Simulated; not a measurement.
# K3Cl6Sc, BLYP: a self-consistent calculation at fixed positions

Program: an electronic-structure code (development build), plane waves with its own PAW datasets. The cell is a known structure type with other elements put in, at an estimated volume. It was generated, and needn't be a real material.

## Input

Lengths are in Å, energies in eV and positions fractional. Keys for the starting density, mixing and convergence are left out.

```yaml
crystal:
  lattice:
    - [0.0, 5.191133, 5.191133]
    - [5.191133, 0.0, 5.191133]
    - [5.191133, 5.191133, 0.0]
  atoms:
    - { symbol: K, position: [0.25, 0.25, 0.25] }
    - { symbol: K, position: [0.75, 0.75, 0.75] }
    - { symbol: K, position: [0.5, 0.5, 0.5] }
    - { symbol: Cl, position: [0.2299, 0.7701, 0.7701] }
    - { symbol: Cl, position: [0.7701, 0.2299, 0.7701] }
    - { symbol: Cl, position: [0.7701, 0.2299, 0.2299] }
    - { symbol: Cl, position: [0.2299, 0.7701, 0.2299] }
    - { symbol: Cl, position: [0.7701, 0.7701, 0.2299] }
    - { symbol: Cl, position: [0.2299, 0.2299, 0.7701] }
    - { symbol: Sc, position: [0.0, 0.0, 0.0] }
kpoints:
  mp_grid: { grid: [3, 3, 3], shift: [0.0, 0.0, 0.0] }
magnetization:
  spin_polarized: false
scf:
  occupations: { method: fermi_dirac, width: 0.0271 }
  lower_state_search: "off"
hamiltonian:
  pseudopotentials: { kind: paw }
  xc: blyp
basis:
  ecutwfc: 420
```

## Result

- Free energy: -13299.9694 eV per cell, -1329.9969 eV per atom (its zero depends on the PAW datasets)
- Energy extrapolated to zero smearing: -13299.9694 eV per cell
- Valence electrons: 80
- k-points at the start of the run: 4
- Spin: not polarised

Electrons near each atom are the smooth valence density's integral over a sphere (radii in Å: K 1.40, Cl 1.28, Sc 1.40). The spheres may overlap, only waves up to 11 Å⁻¹ are summed, and the values aren't ionic charges.

| Atom | Electrons |
|---|---|
| K 1 | 7.76 |
| K 2 | 7.76 |
| K 3 | 7.97 |
| Cl 4 | 6.29 |
| Cl 5 | 6.29 |
| Cl 6 | 6.29 |
| Cl 7 | 6.29 |
| Cl 8 | 6.29 |
| Cl 9 | 6.29 |
| Sc 10 | 9.90 |

Long-wave Fourier components of the smooth valence density, as its integral over the cell times exp(-iG·r), in electrons:

| h k l | d, Å | Re | Im |
|---|---|---|---|
| 0 0 1 | 5.994 | 6.17 | 0.00 |
| 0 1 0 | 5.994 | 6.17 | 0.00 |
| 1 0 0 | 5.994 | 6.17 | 0.00 |
| 1 1 1 | 5.994 | 6.17 | 0.00 |
| 0 1 1 | 5.191 | 13.5 | 0.00 |
| 1 0 1 | 5.191 | 13.5 | 0.00 |
| 1 1 0 | 5.191 | 13.5 | 0.00 |
| 0 1 -1 | 3.671 | 16.4 | 0.00 |
| 1 0 -1 | 3.671 | 16.4 | 0.00 |
| 1 1 2 | 3.671 | 16.4 | 0.00 |
| 1 2 1 | 3.671 | 16.4 | 0.00 |
| 1 -1 0 | 3.671 | 16.4 | 0.00 |
| 2 1 1 | 3.671 | 16.4 | 0.00 |
| 0 1 2 | 3.130 | 0.32 | 0.00 |

This state isn't known to be the ground state.
